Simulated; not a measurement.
# Sb2Mo6, a composed functional: a self-consistent calculation at fixed positions

Program: an electronic-structure code (development build), plane waves with its own PAW datasets. The cell is a known structure type with other elements put in, then strained and with its atoms displaced. It was generated, and needn't be a real material.

## Input

Lengths are in Å, energies in eV and positions fractional. Keys for the starting density, mixing and convergence are left out.

```yaml
crystal:
  lattice:
    - [5.128146, -0.020052, -0.055613]
    - [-0.020052, 5.064958, 0.006727]
    - [-0.055613, 0.006727, 5.189985]
  atoms:
    - { symbol: Sb, position: [0.02313, 0.005989, 0.01505] }
    - { symbol: Sb, position: [0.510069, 0.504919, 0.511855] }
    - { symbol: Mo, position: [0.232576, 0.030542, 0.491358] }
    - { symbol: Mo, position: [0.481948, 0.795318, 0.013518] }
    - { symbol: Mo, position: [0.718725, 0.976658, 0.499324] }
    - { symbol: Mo, position: [0.518286, 0.270812, 0.996671] }
    - { symbol: Mo, position: [0.02135, 0.517052, 0.772273] }
    - { symbol: Mo, position: [0.019417, 0.491368, 0.291211] }
kpoints:
  mp_grid: { grid: [4, 4, 4], shift: [0.0, 0.0, 0.5] }
magnetization:
  spin_polarized: false
scf:
  occupations: { method: fermi_dirac, width: 0.0337 }
  lower_state_search: "off"
hamiltonian:
  pseudopotentials: { kind: paw }
  xc: { exchange: { rpw86: 0.45, rpbe: 0.55 }, correlation: lyp }
basis:
  ecutwfc: 420
```

## Result

- Free energy: -42867.9302 eV per cell, -5358.4913 eV per atom (its zero depends on the PAW datasets)
- Energy extrapolated to zero smearing: -42867.9209 eV per cell
- Valence electrons: 114
- k-points at the start of the run: 32
- Spin: not polarised

Electrons near each atom are the smooth valence density's integral over a sphere (radii in Å: Sb 1.40, Mo 1.40). The spheres may overlap, only waves up to 11 Å⁻¹ are summed, and the values aren't ionic charges.

| Atom | Electrons |
|---|---|
| Sb 1 | 13.55 |
| Sb 2 | 13.55 |
| Mo 3 | 12.90 |
| Mo 4 | 12.92 |
| Mo 5 | 12.85 |
| Mo 6 | 12.86 |
| Mo 7 | 12.81 |
| Mo 8 | 12.85 |

Long-wave Fourier components of the smooth valence density, as its integral over the cell times exp(-iG·r), in electrons:

| h k l | d, Å | Re | Im |
|---|---|---|---|
| 0 0 1 | 5.189 | -1.38 | -1.37 |
| 1 0 0 | 5.127 | -1.12 | -4.02 |
| 0 1 0 | 5.065 | 1.46 | -0.34 |
| 1 0 -1 | 3.687 | 2.26 | -0.93 |
| 0 1 1 | 3.629 | 4.00 | -3.07 |
| 0 1 -1 | 3.620 | 5.33 | 2.35 |
| 1 -1 0 | 3.617 | 0.88 | 0.15 |
| 1 0 1 | 3.608 | 1.02 | -2.86 |
| 1 1 0 | 3.589 | -1.16 | -0.65 |
| 1 -1 -1 | 2.991 | -5.45 | -1.65 |
| 1 1 -1 | 2.970 | 7.25 | -0.37 |
| 1 -1 1 | 2.944 | -2.51 | -2.30 |
| 1 1 1 | 2.934 | 2.00 | -0.24 |
| 0 0 2 | 2.595 | 29.6 | 2.43 |

This state isn't known to be the ground state.
